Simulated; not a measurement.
# GeSe, r2SCAN: a self-consistent calculation at fixed positions

Program: an electronic-structure code (development build), plane waves with its own PAW datasets. The cell is a known structure type with other elements put in, at an estimated volume. It was generated, and needn't be a real material.

## Input

Lengths are in Å, energies in eV and positions fractional. Keys for the starting density, mixing and convergence are left out.

```yaml
crystal:
  lattice:
    - [0.0, 2.86639, 2.86639]
    - [2.86639, 0.0, 2.86639]
    - [2.86639, 2.86639, 0.0]
  atoms:
    - { symbol: Ge, position: [0.0, 0.0, 0.0] }
    - { symbol: Se, position: [0.5, 0.5, 0.5] }
kpoints:
  mp_grid: { grid: [5, 5, 5], shift: [0.0, 0.0, 0.0] }
magnetization:
  spin_polarized: false
scf:
  occupations: { method: methfessel_paxton, width: 0.0107 }
  lower_state_search: "off"
hamiltonian:
  pseudopotentials: { kind: paw }
  xc: r2scan
basis:
  ecutwfc: 500
```

## Result

- Free energy: -9781.2797 eV per cell, -4890.6398 eV per atom (its zero depends on the PAW datasets)
- Energy extrapolated to zero smearing: -9781.2797 eV per cell
- Valence electrons: 30
- k-points at the start of the run: 10
- Spin: not polarised

Electrons near each atom are the smooth valence density's integral over a sphere (radii in Å: Ge 1.40, Se 1.40). The spheres may overlap, only waves up to 11 Å⁻¹ are summed, and the values aren't ionic charges.

| Atom | Electrons |
|---|---|
| Ge 1 | 12.42 |
| Se 2 | 14.89 |

Long-wave Fourier components of the smooth valence density, as its integral over the cell times exp(-iG·r), in electrons:

| h k l | d, Å | Re | Im |
|---|---|---|---|
| 0 0 1 | 3.310 | -1.49 | 0.00 |
| 0 1 0 | 3.310 | -1.49 | 0.00 |
| 1 0 0 | 3.310 | -1.49 | 0.00 |
| 1 1 1 | 3.310 | -1.49 | 0.00 |
| 0 1 1 | 2.866 | 19.9 | 0.00 |
| 1 0 1 | 2.866 | 19.9 | 0.00 |
| 1 1 0 | 2.866 | 19.9 | 0.00 |
| 0 1 -1 | 2.027 | 15.2 | 0.00 |
| 1 0 -1 | 2.027 | 15.2 | 0.00 |
| 1 1 2 | 2.027 | 15.2 | 0.00 |
| 1 2 1 | 2.027 | 15.2 | 0.00 |
| 1 -1 0 | 2.027 | 15.2 | 0.00 |
| 2 1 1 | 2.027 | 15.2 | 0.00 |
| 0 1 2 | 1.728 | -0.15 | 0.00 |

This state isn't known to be the ground state.
